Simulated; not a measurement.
# Cs2Mn4O4, PBE +U: a self-consistent calculation at fixed positions

Program: an electronic-structure code (development build), plane waves with its own PAW datasets. The cell is a known structure type with other elements put in, at an estimated volume. It was generated, and needn't be a real material.

## Input

Lengths are in Å, energies in eV and positions fractional. Keys for the starting density, mixing and convergence are left out.

```yaml
crystal:
  lattice:
    - [0.0, 5.8964745, 0.0]
    - [5.8964745, 0.0, 0.0]
    - [2.94823725, 2.94823725, -5.1854344]
  atoms:
    - { symbol: Cs, position: [0.875, 0.125, 0.75], spin: 0.0 }
    - { symbol: Cs, position: [0.125, 0.875, 0.25], spin: 0.0 }
    - { symbol: Mn, position: [0.5, 0.5, 0.0], spin: 4.5 }
    - { symbol: Mn, position: [0.5, 0.0, 0.5], spin: 4.5 }
    - { symbol: Mn, position: [0.0, 0.5, 0.0], spin: 4.5 }
    - { symbol: Mn, position: [0.5, 0.5, 0.5], spin: 4.5 }
    - { symbol: O, position: [0.385, 0.135, 0.73], spin: 0.0 }
    - { symbol: O, position: [0.135, 0.385, 0.23], spin: 0.0 }
    - { symbol: O, position: [0.615, 0.865, 0.27], spin: 0.0 }
    - { symbol: O, position: [0.865, 0.615, 0.77], spin: 0.0 }
kpoints:
  mp_grid: { grid: [4, 4, 4], shift: [0.0, 0.0, 0.5] }
magnetization:
  spin_polarized: true
scf:
  occupations: { method: fermi_dirac, width: 0.0832 }
hamiltonian:
  pseudopotentials: { kind: paw }
  xc: pbe
  hubbard:
    projectors: all-electron-ortho-atomic
    sites: [{ species: Mn, l: d, u_eff: 4.93 }]
basis:
  ecutwfc: 420
```

## Result

- Free energy: -29200.1545 eV per cell, -2920.0155 eV per atom (its zero depends on the PAW datasets)
- Energy extrapolated to zero smearing: -29200.1505 eV per cell
- Valence electrons: 102
- k-points at the start of the run: 11
- Spin: collinear
- Total spin moment of the cell: about 18.0 μB

Electrons near each atom are the smooth valence density's integral over a sphere (radii in Å: Cs 1.40, Mn 1.40, O 0.95). The spheres may overlap, only waves up to 11 Å⁻¹ are summed, and the values aren't ionic charges. The spin moments are the program's own, from other spheres that don't overlap.

| Atom | Electrons | Spin moment, μB |
|---|---|---|
| Cs 1 | 6.78 | 0.01 |
| Cs 2 | 6.78 | 0.01 |
| Mn 3 | 14.47 | 3.64 |
| Mn 4 | 14.47 | 3.64 |
| Mn 5 | 14.47 | 3.64 |
| Mn 6 | 14.47 | 3.64 |
| O 7 | 5.71 | -0.02 |
| O 8 | 5.71 | -0.02 |
| O 9 | 5.71 | -0.02 |
| O 10 | 5.71 | -0.02 |

Long-wave Fourier components of the smooth valence density, as its integral over the cell times exp(-iG·r), in electrons:

| h k l | d, Å | Re | Im |
|---|---|---|---|
| 0 1 0 | 5.126 | -18.2 | 0.00 |
| 0 1 1 | 5.126 | -18.2 | 0.00 |
| 1 0 0 | 5.126 | -18.2 | 0.00 |
| 1 0 1 | 5.126 | 18.2 | 0.00 |
| 1 1 0 | 3.249 | -11.8 | 0.00 |
| 1 1 2 | 3.249 | 11.8 | 0.00 |
| 1 -1 1 | 3.249 | 11.8 | 0.00 |
| 1 -1 -1 | 3.249 | -11.8 | 0.00 |
| 0 1 -1 | 2.982 | -27.0 | 0.00 |
| 1 0 -1 | 2.982 | 27.0 | 0.00 |
| 0 1 2 | 2.982 | -27.0 | 0.00 |
| 1 0 2 | 2.982 | -27.0 | 0.00 |
| 0 2 1 | 2.948 | 24.2 | 0.00 |
| 2 0 1 | 2.948 | -24.2 | 0.00 |

This state isn't known to be the ground state.
